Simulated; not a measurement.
# Ba2WO6Fe, r2SCAN: a self-consistent calculation at fixed positions

Program: an electronic-structure code (development build), plane waves with its own PAW datasets. The cell is strained, with displaced atoms. It was generated, and needn't be a real material.

## Input

Lengths are in Å, energies in eV and positions fractional. Keys for the starting density, mixing and convergence are left out.

```yaml
crystal:
  lattice:
    - [0.012936, 4.13605, 4.212037]
    - [4.170149, -0.048479, 4.273452]
    - [4.153813, 4.18113, -0.032144]
  atoms:
    - { symbol: Ba, position: [0.237207, 0.23999, 0.263101] }
    - { symbol: Ba, position: [0.735861, 0.749199, 0.751037] }
    - { symbol: W, position: [0.999972, 0.010948, 0.000454] }
    - { symbol: O, position: [0.780586, 0.218973, 0.235833] }
    - { symbol: O, position: [0.237023, 0.750442, 0.230911] }
    - { symbol: O, position: [0.22703, 0.772933, 0.759566] }
    - { symbol: O, position: [0.78581, 0.221728, 0.749611] }
    - { symbol: O, position: [0.238013, 0.228317, 0.767092] }
    - { symbol: O, position: [0.747013, 0.780711, 0.237084] }
    - { symbol: Fe, position: [0.502079, 0.510818, 0.506335] }
kpoints:
  mp_grid: { grid: [4, 4, 4], shift: [0.5, 0.5, 0.5] }
magnetization:
  spin_polarized: false
scf:
  occupations: { method: fermi_dirac }
  lower_state_search: "off"
hamiltonian:
  pseudopotentials: { kind: paw }
  xc: r2scan
basis:
  ecutwfc: 500
```

## Result

- Free energy: -30231.7871 eV per cell, -3023.1787 eV per atom (its zero depends on the PAW datasets)
- Energy extrapolated to zero smearing: -30231.7863 eV per cell
- Valence electrons: 86
- k-points at the start of the run: 32
- Spin: not polarised

Electrons near each atom are the smooth valence density's integral over a sphere (radii in Å: Ba 1.40, W 1.40, O 0.95, Fe 1.40). The spheres may overlap, only waves up to 11 Å⁻¹ are summed, and the values aren't ionic charges.

| Atom | Electrons |
|---|---|
| Ba 1 | 7.34 |
| Ba 2 | 7.34 |
| W 3 | 13.20 |
| O 4 | 5.76 |
| O 5 | 5.70 |
| O 6 | 5.70 |
| O 7 | 5.71 |
| O 8 | 5.71 |
| O 9 | 5.67 |
| Fe 10 | 15.12 |

Long-wave Fourier components of the smooth valence density, as its integral over the cell times exp(-iG·r), in electrons:

| h k l | d, Å | Re | Im |
|---|---|---|---|
| 0 1 0 | 4.896 | 1.66 | 0.41 |
| 0 0 1 | 4.870 | -1.34 | 0.58 |
| 1 1 1 | 4.822 | 0.09 | 1.14 |
| 1 0 0 | 4.802 | 0.36 | 0.00 |
| 1 1 0 | 4.258 | 22.4 | -3.07 |
| 1 0 1 | 4.182 | 22.3 | -0.79 |
| 0 1 1 | 4.155 | 22.2 | -1.26 |
| 0 1 -1 | 3.017 | 16.6 | -0.26 |
| 1 2 1 | 2.984 | 16.2 | -1.10 |
| 1 0 -1 | 2.964 | 16.1 | -0.21 |
| 2 1 1 | 2.951 | 16.0 | -1.56 |
| 1 -1 0 | 2.949 | 16.6 | 3.93 |
| 1 1 2 | 2.947 | 15.9 | -3.70 |
| 1 2 0 | 2.579 | -5.91 | 0.75 |

This state isn't known to be the ground state.
